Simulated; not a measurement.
# Ga2P2, LDA: a self-consistent calculation at fixed positions

Program: an electronic-structure code (development build), plane waves with its own PAW datasets. The cell is a known structure type with other elements put in, at an estimated volume. It was generated, and needn't be a real material.

## Input

Lengths are in Å, energies in eV and positions fractional. Keys for the starting density, mixing and convergence are left out.

```yaml
crystal:
  lattice:
    - [1.777525, 3.078762, 0.0]
    - [-1.777525, 3.078762, 0.0]
    - [0.0, 0.0, 5.775278]
  atoms:
    - { symbol: Ga, position: [0.33333, 0.33334, 0.0] }
    - { symbol: Ga, position: [0.66666, 0.66667, 0.5] }
    - { symbol: P, position: [0.33333, 0.33334, 0.385] }
    - { symbol: P, position: [0.66666, 0.66667, 0.885] }
kpoints:
  mp_grid: { grid: [6, 6, 3], shift: [0.0, 0.0, 0.5] }
magnetization:
  spin_polarized: false
scf:
  occupations: { method: fermi_dirac, width: 0.0816 }
  lower_state_search: "off"
hamiltonian:
  pseudopotentials: { kind: paw }
  xc: lda
basis:
  ecutwfc: 420
```

## Result

- Free energy: -8866.2359 eV per cell, -2216.5590 eV per atom (its zero depends on the PAW datasets)
- Energy extrapolated to zero smearing: -8866.2358 eV per cell
- Valence electrons: 36
- k-points at the start of the run: 14
- Spin: not polarised

Electrons near each atom are the smooth valence density's integral over a sphere (radii in Å: Ga 1.40, P 1.39). The spheres may overlap, only waves up to 11 Å⁻¹ are summed, and the values aren't ionic charges.

| Atom | Electrons |
|---|---|
| Ga 1 | 12.97 |
| Ga 2 | 12.97 |
| P 3 | 5.26 |
| P 4 | 5.26 |

Long-wave Fourier components of the smooth valence density, as its integral over the cell times exp(-iG·r), in electrons:

| h k l | d, Å | Re | Im |
|---|---|---|---|
| 0 1 0 | 3.079 | -11.2 | 0.00 |
| 1 1 0 | 3.079 | -11.2 | 0.00 |
| 1 0 0 | 3.079 | -11.2 | 0.00 |
| 0 0 2 | 2.888 | 18.3 | 3.40 |
| 0 1 1 | 2.717 | -1.70 | -13.0 |
| 0 1 -1 | 2.717 | 1.70 | -13.0 |
| 1 1 1 | 2.717 | 1.70 | 13.0 |
| 1 1 -1 | 2.717 | -1.70 | 13.0 |
| 1 0 1 | 2.717 | -1.70 | -13.0 |
| 1 0 -1 | 2.717 | 1.70 | -13.0 |
| 0 1 2 | 2.106 | -7.29 | -0.53 |
| 0 1 -2 | 2.106 | -7.29 | 0.53 |
| 1 1 2 | 2.106 | -7.29 | -0.53 |
| 1 1 -2 | 2.106 | -7.29 | 0.53 |

This state isn't known to be the ground state.
